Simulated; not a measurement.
# Gd2Hg6Ge3, PBE: a self-consistent calculation at fixed positions

Program: an electronic-structure code (development build), plane waves with its own PAW datasets. The cell is a known structure type with other elements put in, then strained and with its atoms displaced. It was generated, and needn't be a real material.

## Input

Lengths are in Å, energies in eV and positions fractional. Keys for the starting density, mixing and convergence are left out.

```yaml
crystal:
  lattice:
    - [4.272681, 7.474663, -0.110318]
    - [-3.968253, 7.298901, -0.003649]
    - [-0.056601, -0.034914, 4.620292]
  atoms:
    - { symbol: Gd, position: [0.332309, 0.328109, 0.020961] }
    - { symbol: Gd, position: [0.647502, 0.683143, 0.014913] }
    - { symbol: Hg, position: [0.74102, 0.259675, 0.541509] }
    - { symbol: Hg, position: [0.302754, 0.989511, 0.511166] }
    - { symbol: Hg, position: [0.011376, 0.680625, 0.494163] }
    - { symbol: Ge, position: [0.409911, 0.609907, 0.48396] }
    - { symbol: Ge, position: [0.624682, 0.994021, 0.531244] }
    - { symbol: Ge, position: [0.004686, 0.36566, 0.523364] }
    - { symbol: Hg, position: [0.201329, 0.810647, 0.009811] }
    - { symbol: Hg, position: [0.782743, 0.991846, 0.004258] }
    - { symbol: Hg, position: [0.986534, 0.186353, 0.995867] }
kpoints:
  mp_grid: { grid: [3, 3, 4], shift: [0.5, 0.0, 0.5] }
magnetization:
  spin_polarized: false
scf:
  occupations: { method: fermi_dirac }
  lower_state_search: "off"
hamiltonian:
  pseudopotentials: { kind: paw }
  xc: pbe
basis:
  ecutwfc: 420
```

## Result

- Free energy: -114417.2609 eV per cell, -10401.5692 eV per atom (its zero depends on the PAW datasets)
- Energy extrapolated to zero smearing: -114416.3167 eV per cell
- Valence electrons: 198
- k-points at the start of the run: 18
- Spin: not polarised

Electrons near each atom are the smooth valence density's integral over a sphere (radii in Å: Gd 1.40, Hg 1.40, Ge 1.40). The spheres may overlap, only waves up to 11 Å⁻¹ are summed, and the values aren't ionic charges.

| Atom | Electrons |
|---|---|
| Gd 1 | 15.69 |
| Gd 2 | 15.74 |
| Hg 3 | 18.60 |
| Hg 4 | 18.59 |
| Hg 5 | 18.56 |
| Ge 6 | 12.77 |
| Ge 7 | 12.88 |
| Ge 8 | 12.83 |
| Hg 9 | 18.63 |
| Hg 10 | 18.67 |
| Hg 11 | 18.70 |

Long-wave Fourier components of the smooth valence density, as its integral over the cell times exp(-iG·r), in electrons:

| h k l | d, Å | Re | Im |
|---|---|---|---|
| 1 1 0 | 7.381 | 14.7 | -2.84 |
| 1 0 0 | 7.322 | 14.1 | 2.36 |
| 0 1 0 | 7.067 | 21.8 | 0.19 |
| 0 0 1 | 4.619 | -6.78 | 3.40 |
| 2 1 0 | 4.304 | -12.4 | -5.40 |
| 1 2 0 | 4.149 | -7.43 | 2.25 |
| 1 -1 0 | 4.117 | -17.6 | 20.4 |
| 1 0 -1 | 3.959 | 11.5 | -1.33 |
| 1 1 -1 | 3.941 | 8.57 | 1.80 |
| 0 1 1 | 3.892 | 19.4 | 5.60 |
| 1 1 1 | 3.890 | 12.8 | 3.08 |
| 1 0 1 | 3.856 | -0.46 | 1.60 |
| 0 1 -1 | 3.841 | 5.49 | -1.68 |
| 2 2 0 | 3.691 | -17.5 | -15.4 |

This state isn't known to be the ground state.
